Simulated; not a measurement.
# NaPb3, r2SCAN: a self-consistent calculation at fixed positions

Program: an electronic-structure code (development build), plane waves with its own PAW datasets. The cell is a slab in vacuum. It was generated, and needn't be a real material.

## Input

Lengths are in Å, energies in eV and positions fractional. Keys for the starting density, mixing and convergence are left out.

```yaml
crystal:
  lattice:
    - [4.914536, 0.0, 0.0]
    - [-0.14496, 4.816145, 0.0]
    - [0.0, 0.0, 14.242093]
  atoms:
    - { symbol: Na, position: [0.920899, 0.925701, 0.108873] }
    - { symbol: Pb, position: [0.926508, 0.493726, 0.254569] }
    - { symbol: Pb, position: [0.434476, 0.039334, 0.209182] }
    - { symbol: Pb, position: [0.451976, 0.538872, 0.110165] }
kpoints:
  mp_grid: { grid: [4, 4, 1], shift: [0.5, 0.5, 0.0] }
magnetization:
  spin_polarized: false
scf:
  occupations: { method: fermi_dirac }
  lower_state_search: "off"
hamiltonian:
  pseudopotentials: { kind: paw }
  xc: r2scan
basis:
  ecutwfc: 500
```

## Result

- Free energy: -37249.5589 eV per cell, -9312.3897 eV per atom (its zero depends on the PAW datasets)
- Energy extrapolated to zero smearing: -37249.5372 eV per cell
- Valence electrons: 51
- k-points at the start of the run: 8
- Spin: not polarised

Electrons near each atom are the smooth valence density's integral over a sphere (radii in Å: Na 1.40, Pb 1.40). The spheres may overlap, only waves up to 11 Å⁻¹ are summed, and the values aren't ionic charges.

| Atom | Electrons |
|---|---|
| Na 1 | 8.39 |
| Pb 2 | 11.99 |
| Pb 3 | 12.18 |
| Pb 4 | 12.19 |

Long-wave Fourier components of the smooth valence density, as the integral over the cell of the density times exp(-iG·r), in electrons:

| h k l | d, Å | Re | Im |
|---|---|---|---|
| 0 0 1 | 14.242 | 20.3 | -40.9 |
| 0 0 2 | 7.121 | -19.1 | -25.6 |
| 1 0 0 | 4.912 | -3.80 | 0.93 |
| 0 1 0 | 4.816 | -3.79 | 3.02 |
| 0 0 3 | 4.747 | -15.2 | 2.02 |
| 1 0 1 | 4.644 | -4.39 | 1.20 |
| 1 0 -1 | 4.644 | -6.26 | -2.84 |
| 0 1 1 | 4.562 | 1.11 | 6.65 |
| 0 1 -1 | 4.562 | -0.69 | 1.33 |
| 1 0 2 | 4.043 | -2.98 | 6.75 |
| 1 0 -2 | 4.043 | 0.05 | -8.38 |
| 0 1 2 | 3.989 | 5.29 | 1.20 |
| 0 1 -2 | 3.989 | -3.60 | 5.83 |
| 0 0 4 | 3.561 | -1.52 | 0.54 |

This state isn't known to be the ground state.
